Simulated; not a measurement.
# YRu2Ge2, PBE: a self-consistent calculation at fixed positions

Program: an electronic-structure code (development build), plane waves with its own PAW datasets. The cell is strained, with displaced atoms. It was generated, and needn't be a real material.

## Input

Lengths are in Å, energies in eV and positions fractional. Keys for the starting density, mixing and convergence are left out.

```yaml
crystal:
  lattice:
    - [0.008373, 4.086779, 0.124076]
    - [4.147548, 0.008373, 0.074631]
    - [1.99108, 1.903134, -4.914664]
  atoms:
    - { symbol: "Y", position: [0.982794, 0.938437, 0.028406] }
    - { symbol: Ru, position: [0.705856, 0.27673, 0.486039] }
    - { symbol: Ru, position: [0.261834, 0.783926, 0.515711] }
    - { symbol: Ge, position: [0.385998, 0.38519, 0.231568] }
    - { symbol: Ge, position: [0.595021, 0.618786, 0.750209] }
kpoints:
  mp_grid: { grid: [5, 5, 4], shift: [0.5, 0.5, 0.5] }
magnetization:
  spin_polarized: false
scf:
  occupations: { method: fermi_dirac }
  lower_state_search: "off"
hamiltonian:
  pseudopotentials: { kind: paw }
  xc: pbe
basis:
  ecutwfc: 420
```

## Result

- Free energy: -24197.3241 eV per cell, -4839.4648 eV per atom (its zero depends on the PAW datasets)
- Energy extrapolated to zero smearing: -24197.2770 eV per cell
- Valence electrons: 71
- k-points at the start of the run: 50
- Spin: not polarised

Electrons near each atom are the smooth valence density's integral over a sphere (radii in Å: Y 1.40, Ru 1.40, Ge 1.40). The spheres may overlap, only waves up to 11 Å⁻¹ are summed, and the values aren't ionic charges.

| Atom | Electrons |
|---|---|
| Y 1 | 8.90 |
| Ru 2 | 15.56 |
| Ru 3 | 15.57 |
| Ge 4 | 13.73 |
| Ge 5 | 13.82 |

Long-wave Fourier components of the smooth valence density, as its integral over the cell times exp(-iG·r), in electrons:

| h k l | d, Å | Re | Im |
|---|---|---|---|
| 0 0 1 | 5.005 | -17.1 | -1.22 |
| 0 1 0 | 3.879 | -9.59 | 2.70 |
| 1 0 0 | 3.860 | -14.7 | -0.73 |
| 0 1 1 | 3.783 | -11.7 | 1.25 |
| 1 0 1 | 3.704 | -1.44 | -1.52 |
| 1 1 1 | 2.912 | 5.63 | 5.30 |
| 1 -1 0 | 2.905 | 5.94 | -5.42 |
| 1 0 -1 | 2.661 | 15.9 | 1.45 |
| 0 1 -1 | 2.645 | 16.2 | 1.38 |
| 1 1 0 | 2.594 | 23.3 | 0.72 |
| 0 1 2 | 2.556 | 19.1 | 0.62 |
| 1 -1 -1 | 2.531 | 22.0 | 4.37 |
| 1 0 2 | 2.512 | 10.5 | 0.60 |
| 0 0 2 | 2.502 | 2.26 | -3.58 |

This state isn't known to be the ground state.
